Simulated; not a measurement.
# Os2B4, r2SCAN: a self-consistent calculation at fixed positions

Program: an electronic-structure code (development build), plane waves with its own PAW datasets. The cell is a known structure type with other elements put in, at an estimated volume. It was generated, and needn't be a real material.

## Input

Lengths are in Å, energies in eV and positions fractional. Keys for the starting density, mixing and convergence are left out.

```yaml
crystal:
  lattice:
    - [4.17341343, 0.0, 0.0]
    - [0.0, 4.8287315, 0.0]
    - [0.0, 0.0, 2.3875313]
  atoms:
    - { symbol: Os, position: [0.0, 0.0, 0.0] }
    - { symbol: Os, position: [0.5, 0.5, 0.5] }
    - { symbol: B, position: [0.1634, 0.3723, 0.0] }
    - { symbol: B, position: [0.8366, 0.6277, 0.0] }
    - { symbol: B, position: [0.6634, 0.1277, 0.5] }
    - { symbol: B, position: [0.3366, 0.8723, 0.5] }
kpoints:
  mp_grid: { grid: [4, 4, 7], shift: [0.5, 0.5, 0.0] }
magnetization:
  spin_polarized: false
scf:
  occupations: { method: fermi_dirac }
  lower_state_search: "off"
hamiltonian:
  pseudopotentials: { kind: paw }
  xc: r2scan
basis:
  ecutwfc: 500
```

## Result

- Free energy: -23408.0251 eV per cell, -3901.3375 eV per atom (its zero depends on the PAW datasets)
- Energy extrapolated to zero smearing: -23407.9884 eV per cell
- Valence electrons: 44
- k-points at the start of the run: 16
- Spin: not polarised

Electrons near each atom are the smooth valence density's integral over a sphere (radii in Å: Os 1.40, B 1.15). The spheres may overlap, only waves up to 11 Å⁻¹ are summed, and the values aren't ionic charges.

| Atom | Electrons |
|---|---|
| Os 1 | 16.81 |
| Os 2 | 16.81 |
| B 3 | 3.83 |
| B 4 | 3.83 |
| B 5 | 3.83 |
| B 6 | 3.83 |

Long-wave Fourier components of the smooth valence density, as the integral over the cell of the density times exp(-iG·r), in electrons:

| h k l | d, Å | Re | Im |
|---|---|---|---|
| 1 1 0 | 3.158 | 17.1 | 0.00 |
| 1 -1 0 | 3.158 | 17.1 | 0.00 |
| 0 2 0 | 2.414 | 14.1 | 0.00 |
| 0 1 1 | 2.140 | 9.78 | 0.00 |
| 0 1 -1 | 2.140 | 9.78 | 0.00 |
| 1 2 0 | 2.090 | 2.18 | 0.00 |
| 1 -2 0 | 2.090 | -2.18 | 0.00 |
| 2 0 0 | 2.087 | 9.85 | 0.00 |
| 1 0 1 | 2.072 | 12.3 | 0.00 |
| 1 0 -1 | 2.072 | 12.3 | 0.00 |
| 2 1 0 | 1.915 | -0.98 | 0.00 |
| 2 -1 0 | 1.915 | 0.98 | 0.00 |
| 1 1 1 | 1.904 | -1.08 | 0.00 |
| 1 1 -1 | 1.904 | -1.08 | 0.00 |

This state isn't known to be the ground state.
